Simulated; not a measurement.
# In2Li4Au2, a composed functional: a self-consistent calculation at fixed positions

Program: an electronic-structure code (development build), plane waves with its own PAW datasets. The cell is disordered. It was generated, and needn't be a real material.

## Input

Lengths are in Å, energies in eV and positions fractional. Keys for the starting density, mixing and convergence are left out.

```yaml
crystal:
  lattice:
    - [4.608304, -0.11183, 0.442709]
    - [0.165628, 5.538785, -0.014051]
    - [0.222246, 0.126488, 5.785251]
  atoms:
    - { symbol: In, position: [0.207232, 0.05898, 0.967171] }
    - { symbol: In, position: [0.122098, 0.782673, 0.377144] }
    - { symbol: Li, position: [0.590375, 0.652491, 0.567886] }
    - { symbol: Li, position: [0.657178, 0.93341, 0.187401] }
    - { symbol: Au, position: [0.830409, 0.388152, 0.213418] }
    - { symbol: Au, position: [0.756399, 0.254765, 0.772601] }
    - { symbol: Li, position: [0.391993, 0.565727, 0.000476] }
    - { symbol: Li, position: [0.332383, 0.198063, 0.514591] }
kpoints:
  mp_grid: { grid: [4, 3, 3], shift: [0.0, 0.0, 0.5] }
magnetization:
  spin_polarized: false
scf:
  occupations: { method: methfessel_paxton, width: 0.108 }
  lower_state_search: "off"
hamiltonian:
  pseudopotentials: { kind: paw }
  xc: { exchange: r2scan, correlation: pbe }
basis:
  ecutwfc: 500
```

## Result

- Free energy: -38368.0967 eV per cell, -4796.0121 eV per atom (its zero depends on the PAW datasets)
- Energy extrapolated to zero smearing: -38368.0952 eV per cell
- Valence electrons: 76
- k-points at the start of the run: 19
- Spin: not polarised

Electrons near each atom are the smooth valence density's integral over a sphere (radii in Å: In 1.40, Li 1.40, Au 1.40). The spheres may overlap, only waves up to 11 Å⁻¹ are summed, and the values aren't ionic charges.

| Atom | Electrons |
|---|---|
| In 1 | 11.58 |
| In 2 | 11.58 |
| Li 3 | 2.84 |
| Li 4 | 2.94 |
| Au 5 | 17.88 |
| Au 6 | 17.88 |
| Li 7 | 2.79 |
| Li 8 | 2.76 |

Long-wave Fourier components of the smooth valence density, as its integral over the cell times exp(-iG·r), in electrons:

| h k l | d, Å | Re | Im |
|---|---|---|---|
| 0 0 1 | 5.738 | 7.61 | -6.21 |
| 0 1 0 | 5.540 | -1.34 | -18.6 |
| 1 0 0 | 4.590 | 11.8 | 11.9 |
| 0 1 1 | 4.026 | 16.5 | -3.97 |
| 0 1 -1 | 3.947 | -8.74 | -20.7 |
| 1 0 1 | 3.842 | -3.30 | -9.01 |
| 1 1 0 | 3.539 | 20.5 | -17.7 |
| 1 -1 0 | 3.530 | -21.5 | -15.8 |
| 1 0 -1 | 3.372 | 2.82 | 9.84 |
| 1 1 1 | 3.180 | -4.81 | -5.14 |
| 1 -1 1 | 3.135 | -4.85 | 4.75 |
| 1 -1 -1 | 2.893 | 6.55 | -3.01 |
| 0 0 2 | 2.869 | -10.6 | 5.32 |
| 1 1 -1 | 2.868 | 4.05 | -16.3 |

This state isn't known to be the ground state.
